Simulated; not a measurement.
# La2Si4Al2, PBE with spin-orbit coupling: a self-consistent calculation at fixed positions

Program: an electronic-structure code (development build), plane waves with its own PAW datasets. The cell matches entry 7222181 of the Crystallography Open Database, at 1.037 times its volume per atom.

## Input

Lengths are in Å, energies in eV and positions fractional. Keys for the starting density, mixing and convergence are left out.

```yaml
crystal:
  lattice:
    - [2.123579, 3.678144, 0.0]
    - [-2.123579, 3.678144, 0.0]
    - [0.0, 0.0, 11.576442]
  atoms:
    - { symbol: La, position: [0.0, 0.0, 0.1867] }
    - { symbol: La, position: [0.0, 0.0, 0.8133] }
    - { symbol: Si, position: [0.3333, 0.3334, 0.9935] }
    - { symbol: Si, position: [0.6667, 0.6666, 0.0065] }
    - { symbol: Si, position: [0.3333, 0.3334, 0.3593] }
    - { symbol: Si, position: [0.6667, 0.6666, 0.6407] }
    - { symbol: Al, position: [0.3333, 0.3334, 0.583] }
    - { symbol: Al, position: [0.6667, 0.6666, 0.417] }
kpoints:
  mp_grid: { grid: [5, 5, 2], shift: [0.0, 0.0, 0.5] }
magnetization:
  noncollinear: true
  spin_orbit: true
scf:
  occupations: { method: fermi_dirac, width: 0.058 }
hamiltonian:
  pseudopotentials: { kind: paw_fr }
  xc: pbe
basis:
  ecutwfc: 420
```

## Result

- Free energy: -16133.1240 eV per cell, -2016.6405 eV per atom (its zero depends on the PAW datasets)
- Energy extrapolated to zero smearing: -16133.0933 eV per cell
- Valence electrons: 44
- k-points at the start of the run: 15
- Spin: spinor wavefunctions, with every site's spin moment under 0.01 μB

Electrons near each atom are the smooth valence density's integral over a sphere (radii in Å: La 1.40, Si 1.40, Al 1.40). The spheres may overlap, only waves up to 11 Å⁻¹ are summed, and the values aren't ionic charges.

| Atom | Electrons |
|---|---|
| La 1 | 8.21 |
| La 2 | 8.21 |
| Si 3 | 3.39 |
| Si 4 | 3.39 |
| Si 5 | 3.43 |
| Si 6 | 3.43 |
| Al 7 | 2.09 |
| Al 8 | 2.09 |

Long-wave Fourier components of the smooth valence density, as its integral over the cell times exp(-iG·r), in electrons:

| h k l | d, Å | Re | Im |
|---|---|---|---|
| 0 0 1 | 11.576 | 5.88 | 0.00 |
| 0 0 2 | 5.788 | -4.75 | 0.00 |
| 0 0 3 | 3.859 | -3.62 | 0.00 |
| 0 1 0 | 3.678 | 6.26 | 0.00 |
| 1 0 0 | 3.678 | 6.27 | 0.00 |
| 1 1 0 | 3.678 | 6.27 | 0.00 |
| 0 1 1 | 3.506 | 2.77 | 0.00 |
| 0 1 -1 | 3.506 | 5.43 | 0.00 |
| 1 0 1 | 3.506 | 2.77 | 0.00 |
| 1 0 -1 | 3.506 | 5.43 | 0.00 |
| 1 1 1 | 3.506 | 5.43 | 0.00 |
| 1 1 -1 | 3.506 | 2.77 | 0.00 |
| 0 1 2 | 3.104 | -5.64 | 0.00 |
| 0 1 -2 | 3.104 | -8.51 | 0.00 |

This state isn't known to be the ground state.
